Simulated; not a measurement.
# TlBrSe4, PBE: a self-consistent calculation at fixed positions

Program: an electronic-structure code (development build), plane waves with its own PAW datasets. The cell is a known structure type with other elements put in, then strained and with its atoms displaced. It was generated, and needn't be a real material.

## Input

Lengths are in Å, energies in eV and positions fractional. Keys for the starting density, mixing and convergence are left out.

```yaml
crystal:
  lattice:
    - [0.10365, 4.81883, 4.80551]
    - [4.869849, 0.049827, 4.859333]
    - [4.810429, 4.813233, 0.109247]
  atoms:
    - { symbol: Tl, position: [0.508954, 0.499381, 0.496742] }
    - { symbol: Br, position: [0.003328, 0.007818, 0.993037] }
    - { symbol: Se, position: [0.123315, 0.12542, 0.119394] }
    - { symbol: Se, position: [0.617198, 0.127529, 0.135439] }
    - { symbol: Se, position: [0.123445, 0.133911, 0.620548] }
    - { symbol: Se, position: [0.114279, 0.628709, 0.117352] }
kpoints:
  mp_grid: { grid: [4, 3, 4], shift: [0.5, 0.5, 0.0] }
magnetization:
  spin_polarized: false
scf:
  occupations: { method: fermi_dirac }
  lower_state_search: "off"
hamiltonian:
  pseudopotentials: { kind: paw }
  xc: pbe
basis:
  ecutwfc: 420
```

## Result

- Free energy: -36095.3079 eV per cell, -6015.8847 eV per atom (its zero depends on the PAW datasets)
- Energy extrapolated to zero smearing: -36095.2741 eV per cell
- Valence electrons: 84
- k-points at the start of the run: 24
- Spin: not polarised

Electrons near each atom are the smooth valence density's integral over a sphere (radii in Å: Tl 1.40, Br 1.40, Se 1.40). The spheres may overlap, only waves up to 11 Å⁻¹ are summed, and the values aren't ionic charges.

| Atom | Electrons |
|---|---|
| Tl 1 | 11.02 |
| Br 2 | 7.50 |
| Se 3 | 15.26 |
| Se 4 | 15.18 |
| Se 5 | 15.31 |
| Se 6 | 15.17 |

Long-wave Fourier components of the smooth valence density, as its integral over the cell times exp(-iG·r), in electrons:

| h k l | d, Å | Re | Im |
|---|---|---|---|
| 1 1 1 | 5.627 | 14.7 | 20.1 |
| 0 1 0 | 5.550 | 14.1 | -20.6 |
| 1 0 0 | 5.467 | 15.0 | -18.9 |
| 0 0 1 | 5.458 | 14.5 | -19.8 |
| 1 0 1 | 4.791 | 16.3 | -0.13 |
| 0 1 1 | 4.786 | 13.8 | 0.25 |
| 1 1 0 | 4.776 | 12.8 | -0.79 |
| 1 2 1 | 3.439 | 10.7 | -3.22 |
| 2 1 1 | 3.401 | 10.5 | 0.08 |
| 1 1 2 | 3.401 | 10.5 | -0.58 |
| 1 -1 0 | 3.371 | 10.6 | -1.29 |
| 0 1 -1 | 3.363 | 10.5 | 1.53 |
| 1 0 -1 | 3.325 | 10.4 | -1.99 |
| 1 2 2 | 2.923 | -21.4 | 13.3 |

This state isn't known to be the ground state.
